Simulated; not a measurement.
# Re4O12, r2SCAN: a self-consistent calculation at fixed positions

Program: an electronic-structure code (development build), plane waves with its own PAW datasets. The cell matches entry 1530718 of the Crystallography Open Database, at 1.043 times its volume per atom. It carries a charge of -2 e.

## Input

Lengths are in Å, energies in eV and positions fractional. Keys for the starting density, mixing and convergence are left out.

```yaml
crystal:
  lattice:
    - [-3.75773148, 3.75773148, 3.75773148]
    - [3.75773148, -3.75773148, 3.75773148]
    - [3.75773148, 3.75773148, -3.75773148]
  atoms:
    - { symbol: Re, position: [0.5, 0.5, 0.5] }
    - { symbol: Re, position: [0.0, 0.0, 0.5] }
    - { symbol: Re, position: [0.5, 0.0, 0.0] }
    - { symbol: Re, position: [0.0, 0.5, 0.0] }
    - { symbol: O, position: [0.4991, 0.2265, 0.2726] }
    - { symbol: O, position: [0.9539, 0.2265, 0.7274] }
    - { symbol: O, position: [0.5009, 0.7735, 0.7274] }
    - { symbol: O, position: [0.0461, 0.7735, 0.2726] }
    - { symbol: O, position: [0.2726, 0.4991, 0.2265] }
    - { symbol: O, position: [0.7274, 0.9539, 0.2265] }
    - { symbol: O, position: [0.7274, 0.5009, 0.7735] }
    - { symbol: O, position: [0.2726, 0.0461, 0.7735] }
    - { symbol: O, position: [0.2265, 0.2726, 0.4991] }
    - { symbol: O, position: [0.2265, 0.7274, 0.9539] }
    - { symbol: O, position: [0.7735, 0.7274, 0.5009] }
    - { symbol: O, position: [0.7735, 0.2726, 0.0461] }
kpoints:
  mp_grid: { grid: [4, 4, 4], shift: [0.0, 0.0, 0.0] }
magnetization:
  spin_polarized: false
scf:
  occupations: { method: fermi_dirac }
  lower_state_search: "off"
hamiltonian:
  pseudopotentials: { kind: paw }
  xc: r2scan
total_charge: -2
basis:
  ecutwfc: 500
```

## Result

- Free energy: -50326.3544 eV per cell, -3145.3971 eV per atom (its zero depends on the PAW datasets)
- Energy extrapolated to zero smearing: -50326.2181 eV per cell
- Valence electrons: 134
- k-points at the start of the run: 8
- Spin: not polarised

Electrons near each atom are the smooth valence density's integral over a sphere (radii in Å: Re 1.40, O 0.95). The spheres may overlap, only waves up to 11 Å⁻¹ are summed, and the values aren't ionic charges.

| Atom | Electrons |
|---|---|
| Re 1 | 14.89 |
| Re 2 | 14.89 |
| Re 3 | 14.89 |
| Re 4 | 14.89 |
| O 5 | 5.86 |
| O 6 | 5.86 |
| O 7 | 5.86 |
| O 8 | 5.86 |
| O 9 | 5.86 |
| O 10 | 5.86 |
| O 11 | 5.86 |
| O 12 | 5.86 |
| O 13 | 5.86 |
| O 14 | 5.86 |
| O 15 | 5.86 |
| O 16 | 5.86 |

Long-wave Fourier components of the smooth valence density, as the integral over the cell of the density times exp(-iG·r), in electrons:

| h k l | d, Å | Re | Im |
|---|---|---|---|
| 0 0 1 | 5.314 | -0.34 | 0.00 |
| 0 1 0 | 5.314 | -0.34 | 0.00 |
| 0 1 -1 | 5.314 | -0.34 | 0.00 |
| 1 0 0 | 5.314 | -0.34 | 0.00 |
| 1 0 -1 | 5.314 | -0.34 | 0.00 |
| 1 -1 0 | 5.314 | -0.34 | 0.00 |
| 1 1 -1 | 3.758 | -57.2 | 0.00 |
| 1 -1 1 | 3.758 | -57.2 | 0.00 |
| 1 -1 -1 | 3.758 | -57.2 | 0.00 |
| 0 1 1 | 3.068 | -0.50 | 0.00 |
| 0 1 -2 | 3.068 | -0.50 | 0.00 |
| 0 2 -1 | 3.068 | -0.50 | 0.00 |
| 1 0 1 | 3.068 | -0.50 | 0.00 |
| 1 0 -2 | 3.068 | -0.50 | 0.00 |

This state isn't known to be the ground state.
